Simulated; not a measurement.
# PbCrO3, HSE06: a self-consistent calculation at fixed positions

Program: an electronic-structure code (development build), plane waves with its own PAW datasets. The cell is a known structure type with other elements put in, at an estimated volume. It was generated, and needn't be a real material.

## Input

Lengths are in Å, energies in eV and positions fractional. Keys for the starting density, mixing and convergence are left out.

```yaml
crystal:
  lattice:
    - [3.902449, 0.0, 0.0]
    - [0.0, 3.902449, 0.0]
    - [0.0, 0.0, 4.035774]
  atoms:
    - { symbol: Pb, position: [0.0, 0.0, 0.0] }
    - { symbol: Cr, position: [0.5, 0.5, 0.5284], spin: 3.0 }
    - { symbol: O, position: [0.5, 0.5, 0.084] }
    - { symbol: O, position: [0.5, 0.0, 0.582] }
    - { symbol: O, position: [0.0, 0.5, 0.582] }
kpoints:
  mp_grid: { grid: [5, 5, 5], shift: [0, 0, 0] }
magnetization:
  spin_polarized: true
scf:
  occupations: { method: fermi_dirac }
hamiltonian:
  pseudopotentials: { kind: paw }
  xc: hse06
basis:
  ecutwfc: 420
```

## Result

- Free energy: -16987.9512 eV per cell, -3397.5902 eV per atom (its zero depends on the PAW datasets)
- Energy extrapolated to zero smearing: -16987.9499 eV per cell
- Valence electrons: 46
- k-points at the start of the run: 18
- Spin: collinear
- Total spin moment of the cell: about 2.0 μB

Electrons near each atom are the smooth valence density's integral over a sphere (radii in Å: Pb 1.40, Cr 1.40, O 0.95). The spheres may overlap, only waves up to 11 Å⁻¹ are summed, and the values aren't ionic charges. The spin moments are the program's own, from other spheres that don't overlap.

| Atom | Electrons | Spin moment, μB |
|---|---|---|
| Pb 1 | 11.77 | 0.00 |
| Cr 2 | 14.18 | 1.71 |
| O 3 | 5.68 | -0.10 |
| O 4 | 5.71 | -0.01 |
| O 5 | 5.71 | -0.01 |

Long-wave Fourier components of the smooth valence density, as the integral over the cell of the density times exp(-iG·r), in electrons:

| h k l | d, Å | Re | Im |
|---|---|---|---|
| 0 0 1 | 4.036 | -5.66 | 4.34 |
| 0 1 0 | 3.902 | -6.33 | 0.00 |
| 1 0 0 | 3.902 | -6.33 | 0.00 |
| 0 1 1 | 2.805 | 11.8 | 0.63 |
| 0 1 -1 | 2.805 | 11.8 | -0.63 |
| 1 0 1 | 2.805 | 11.8 | 0.63 |
| 1 0 -1 | 2.805 | 11.8 | -0.63 |
| 1 1 0 | 2.759 | 11.2 | 0.00 |
| 1 -1 0 | 2.759 | 11.1 | 0.00 |
| 1 1 1 | 2.278 | 7.30 | -4.07 |
| 1 1 -1 | 2.278 | 7.30 | 4.07 |
| 1 -1 1 | 2.278 | 7.29 | -4.06 |
| 1 -1 -1 | 2.278 | 7.29 | 4.06 |
| 0 0 2 | 2.018 | 15.2 | -10.3 |

This state isn't known to be the ground state. A hybrid can settle in a wrong state on a partly filled d or f shell, so these values are doubtful.
